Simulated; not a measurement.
# O6Te2LuH2, PBE: a self-consistent calculation at fixed positions

Program: an electronic-structure code (development build), plane waves with its own PAW datasets. The cell is a stack of two films. It was generated, and needn't be a real material.

## Input

Lengths are in Å, energies in eV and positions fractional. Keys for the starting density, mixing and convergence are left out.

```yaml
crystal:
  lattice:
    - [4.232607, 0.010726, -0.030214]
    - [-2.12559, -3.753904, -0.054721]
    - [-0.062749, 0.167453, 8.751177]
  atoms:
    - { symbol: O, position: [0.73656, 0.294519, 0.422682] }
    - { symbol: O, position: [0.397026, 0.649519, 0.417613] }
    - { symbol: O, position: [0.102325, 0.023066, 0.404848] }
    - { symbol: O, position: [0.085599, 0.664862, 0.088583] }
    - { symbol: O, position: [0.431612, 0.336676, 0.082021] }
    - { symbol: O, position: [0.683278, 0.943819, 0.077135] }
    - { symbol: Te, position: [0.071172, 0.294603, 0.593287] }
    - { symbol: Te, position: [0.412576, 0.005247, 0.265022] }
    - { symbol: Lu, position: [0.024179, 0.077301, 0.81752] }
    - { symbol: H, position: [0.649138, 0.386642, 0.887761] }
    - { symbol: H, position: [0.34407, 0.736556, 0.766837] }
kpoints:
  mp_grid: { grid: [5, 5, 2], shift: [0.0, 0.5, 0.5] }
magnetization:
  spin_polarized: false
scf:
  occupations: { method: fermi_dirac, width: 0.0323 }
  lower_state_search: "off"
hamiltonian:
  pseudopotentials: { kind: paw }
  xc: pbe
basis:
  ecutwfc: 420
```

## Result

- Free energy: -32107.3284 eV per cell, -2918.8480 eV per atom (its zero depends on the PAW datasets)
- Energy extrapolated to zero smearing: -32107.3163 eV per cell
- Valence electrons: 95
- k-points at the start of the run: 25
- Spin: not polarised

Electrons near each atom are the smooth valence density's integral over a sphere (radii in Å: O 0.95, Te 1.40, Lu 1.40, H 0.66). The spheres may overlap, only waves up to 11 Å⁻¹ are summed, and the values aren't ionic charges.

| Atom | Electrons |
|---|---|
| O 1 | 5.75 |
| O 2 | 5.58 |
| O 3 | 5.80 |
| O 4 | 5.38 |
| O 5 | 5.35 |
| O 6 | 5.39 |
| Te 7 | 14.62 |
| Te 8 | 14.83 |
| Lu 9 | 23.19 |
| H 10 | 0.53 |
| H 11 | 0.58 |

Long-wave Fourier components of the smooth valence density, as its integral over the cell times exp(-iG·r), in electrons:

| h k l | d, Å | Re | Im |
|---|---|---|---|
| 0 0 1 | 8.746 | -3.02 | -0.96 |
| 0 0 2 | 4.373 | -5.62 | 7.68 |
| 0 1 0 | 3.747 | 24.2 | -19.5 |
| 1 -1 0 | 3.694 | 9.33 | 11.3 |
| 1 0 0 | 3.676 | 15.9 | -14.2 |
| 0 1 -1 | 3.492 | -6.04 | 4.66 |
| 1 0 -1 | 3.428 | -0.19 | -26.2 |
| 1 -1 1 | 3.410 | -10.2 | 18.0 |
| 0 1 1 | 3.398 | 20.1 | 9.64 |
| 1 -1 -1 | 3.395 | 23.1 | -31.2 |
| 1 0 1 | 3.352 | -2.21 | 34.0 |
| 0 0 3 | 2.915 | -11.6 | -13.8 |
| 0 1 -2 | 2.900 | -20.1 | -14.4 |
| 1 0 -2 | 2.858 | -1.93 | 1.38 |

This state isn't known to be the ground state.
